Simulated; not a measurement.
# Sn, PBE: a self-consistent calculation at fixed positions

Program: an electronic-structure code (development build), plane waves with its own PAW datasets. The cell is a known structure type with other elements put in, at an estimated volume. It was generated, and needn't be a real material.

## Input

Lengths are in Å, energies in eV and positions fractional. Keys for the starting density, mixing and convergence are left out.

```yaml
crystal:
  lattice:
    - [0.0, 2.30322, 2.30322]
    - [2.30322, 0.0, 2.30322]
    - [2.30322, 2.30322, 0.0]
  atoms:
    - { symbol: Sn, position: [0.0, 0.0, 0.0] }
kpoints:
  mp_grid: { grid: [7, 7, 7], shift: [0.0, 0.0, 0.0] }
magnetization:
  spin_polarized: false
scf:
  occupations: { method: fermi_dirac, width: 0.019 }
  lower_state_search: "off"
hamiltonian:
  pseudopotentials: { kind: paw }
  xc: pbe
basis:
  ecutwfc: 420
```

## Result

- Free energy: -6024.0536 eV per cell, -6024.0536 eV per atom (its zero depends on the PAW datasets)
- Energy extrapolated to zero smearing: -6024.0527 eV per cell
- Valence electrons: 14
- k-points at the start of the run: 20
- Spin: not polarised

Electrons near each atom are the smooth valence density's integral over a sphere (radii in Å: Sn 1.40). The spheres may overlap, only waves up to 11 Å⁻¹ are summed, and the values aren't ionic charges.

| Atom | Electrons |
|---|---|
| Sn 1 | 12.21 |

Long-wave Fourier components of the smooth valence density, as its integral over the cell times exp(-iG·r), in electrons:

| h k l | d, Å | Re | Im |
|---|---|---|---|
| 0 0 1 | 2.659 | 7.26 | 0.00 |
| 0 1 0 | 2.659 | 7.26 | 0.00 |
| 1 0 0 | 2.659 | 7.26 | 0.00 |
| 1 1 1 | 2.659 | 7.26 | 0.00 |
| 0 1 1 | 2.303 | 6.21 | 0.00 |
| 1 0 1 | 2.303 | 6.21 | 0.00 |
| 1 1 0 | 2.303 | 6.21 | 0.00 |
| 0 1 -1 | 1.629 | 3.82 | 0.00 |
| 1 0 -1 | 1.629 | 3.82 | 0.00 |
| 1 1 2 | 1.629 | 3.82 | 0.00 |
| 1 2 1 | 1.629 | 3.82 | 0.00 |
| 1 -1 0 | 1.629 | 3.82 | 0.00 |
| 2 1 1 | 1.629 | 3.82 | 0.00 |
| 0 1 2 | 1.389 | 2.78 | 0.00 |

This state isn't known to be the ground state.
